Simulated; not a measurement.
# Cs2F2Cl6, PBE: a self-consistent calculation at fixed positions

Program: an electronic-structure code (development build), plane waves with its own PAW datasets. The cell is a known structure type with other elements put in, then strained and with its atoms displaced. It was generated, and needn't be a real material.

## Input

Lengths are in Å, energies in eV and positions fractional. Keys for the starting density, mixing and convergence are left out.

```yaml
crystal:
  lattice:
    - [3.525249, 6.353401, 0.217616]
    - [-3.709262, 6.459641, 0.298453]
    - [-0.069339, 0.255576, 6.445868]
  atoms:
    - { symbol: Cs, position: [0.323341, 0.304084, 0.794857] }
    - { symbol: Cs, position: [0.665622, 0.670726, 0.210974] }
    - { symbol: F, position: [0.030694, 0.965018, 0.005325] }
    - { symbol: F, position: [0.993518, 0.025922, 0.533053] }
    - { symbol: Cl, position: [0.147009, 0.681265, 0.324578] }
    - { symbol: Cl, position: [0.302167, 0.874871, 0.766467] }
    - { symbol: Cl, position: [0.141785, 0.172682, 0.301831] }
    - { symbol: Cl, position: [0.847699, 0.314722, 0.75483] }
    - { symbol: Cl, position: [0.703232, 0.195023, 0.215944] }
    - { symbol: Cl, position: [0.889754, 0.834711, 0.762863] }
kpoints:
  mp_grid: { grid: [3, 3, 3], shift: [0.0, 0.5, 0.5] }
magnetization:
  spin_polarized: false
scf:
  occupations: { method: cold, width: 0.0853 }
  lower_state_search: "off"
hamiltonian:
  pseudopotentials: { kind: paw }
  xc: pbe
basis:
  ecutwfc: 420
```

## Result

- Free energy: -19433.0810 eV per cell, -1943.3081 eV per atom (its zero depends on the PAW datasets)
- Energy extrapolated to zero smearing: -19433.0784 eV per cell
- Valence electrons: 74
- k-points at the start of the run: 14
- Spin: not polarised

Electrons near each atom are the smooth valence density's integral over a sphere (radii in Å: Cs 1.40, F 0.96, Cl 1.28). The spheres may overlap, only waves up to 11 Å⁻¹ are summed, and the values aren't ionic charges.

| Atom | Electrons |
|---|---|
| Cs 1 | 6.68 |
| Cs 2 | 6.68 |
| F 3 | 6.43 |
| F 4 | 6.43 |
| Cl 5 | 5.96 |
| Cl 6 | 5.96 |
| Cl 7 | 5.96 |
| Cl 8 | 5.97 |
| Cl 9 | 5.95 |
| Cl 10 | 5.94 |

Long-wave Fourier components of the smooth valence density, as its integral over the cell times exp(-iG·r), in electrons:

| h k l | d, Å | Re | Im |
|---|---|---|---|
| 0 0 1 | 6.429 | 1.59 | 2.06 |
| 1 1 0 | 6.389 | 15.2 | -2.76 |
| 0 1 0 | 6.370 | 14.7 | -1.71 |
| 1 0 0 | 6.220 | 18.5 | -1.87 |
| 1 1 1 | 4.723 | -2.31 | 0.67 |
| 0 1 1 | 4.661 | 1.68 | 4.92 |
| 1 0 1 | 4.519 | -0.22 | 4.67 |
| 1 0 -1 | 4.424 | -7.27 | 0.17 |
| 0 1 -1 | 4.401 | -1.19 | -2.84 |
| 1 1 -1 | 4.362 | 0.52 | 0.74 |
| 1 2 0 | 3.716 | 9.78 | -1.59 |
| 2 1 0 | 3.626 | 12.8 | 3.86 |
| 1 -1 0 | 3.616 | 10.6 | -3.87 |
| 1 2 1 | 3.334 | 2.62 | 3.40 |

This state isn't known to be the ground state.
